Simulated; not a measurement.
# Hg2Na2In2, r2SCAN: a self-consistent calculation at fixed positions

Program: an electronic-structure code (development build), plane waves with its own PAW datasets. The cell is a known structure type with other elements put in, at an estimated volume. It was generated, and needn't be a real material.

## Input

Lengths are in Å, energies in eV and positions fractional. Keys for the starting density, mixing and convergence are left out.

```yaml
crystal:
  lattice:
    - [4.67143, 0.0, 0.0]
    - [-2.335715, 4.045578, 0.0]
    - [0.0, 0.0, 7.010475]
  atoms:
    - { symbol: Hg, position: [0.3333, 0.6667, 0.25] }
    - { symbol: Hg, position: [0.6666, 0.3333, 0.75] }
    - { symbol: Na, position: [0.0, 0.0, 0.0] }
    - { symbol: Na, position: [0.0, 0.0, 0.5] }
    - { symbol: In, position: [0.3333, 0.6667, 0.75] }
    - { symbol: In, position: [0.6666, 0.3333, 0.25] }
kpoints:
  mp_grid: { grid: [5, 5, 3], shift: [0.0, 0.0, 0.5] }
magnetization:
  spin_polarized: false
scf:
  occupations: { method: methfessel_paxton, width: 0.0136 }
  lower_state_search: "off"
hamiltonian:
  pseudopotentials: { kind: paw }
  xc: r2scan
basis:
  ecutwfc: 500
```

## Result

- Free energy: -41857.4988 eV per cell, -6976.2498 eV per atom (its zero depends on the PAW datasets)
- Energy extrapolated to zero smearing: -41857.4986 eV per cell
- Valence electrons: 84
- k-points at the start of the run: 18
- Spin: not polarised

Electrons near each atom are the smooth valence density's integral over a sphere (radii in Å: Hg 1.40, Na 1.40, In 1.40). The spheres may overlap, only waves up to 11 Å⁻¹ are summed, and the values aren't ionic charges.

| Atom | Electrons |
|---|---|
| Hg 1 | 18.77 |
| Hg 2 | 18.77 |
| Na 3 | 8.34 |
| Na 4 | 8.34 |
| In 5 | 11.59 |
| In 6 | 11.59 |

Long-wave Fourier components of the smooth valence density, as its integral over the cell times exp(-iG·r), in electrons:

| h k l | d, Å | Re | Im |
|---|---|---|---|
| 0 1 0 | 4.046 | -9.83 | 0.00 |
| 1 0 0 | 4.046 | -9.84 | -0.01 |
| 1 -1 0 | 4.046 | -9.84 | -0.01 |
| 0 0 2 | 3.505 | -31.3 | 0.00 |
| 0 1 1 | 3.504 | 9.51 | 0.00 |
| 0 1 -1 | 3.504 | -9.51 | 0.00 |
| 1 0 1 | 3.504 | -9.51 | 0.00 |
| 1 0 -1 | 3.504 | 9.51 | 0.00 |
| 1 -1 1 | 3.504 | 9.51 | 0.00 |
| 1 -1 -1 | 3.504 | -9.51 | 0.00 |
| 0 1 2 | 2.649 | 30.4 | 0.00 |
| 0 1 -2 | 2.649 | 30.4 | 0.00 |
| 1 0 2 | 2.649 | 30.4 | 0.01 |
| 1 0 -2 | 2.649 | 30.4 | 0.01 |

This state isn't known to be the ground state.
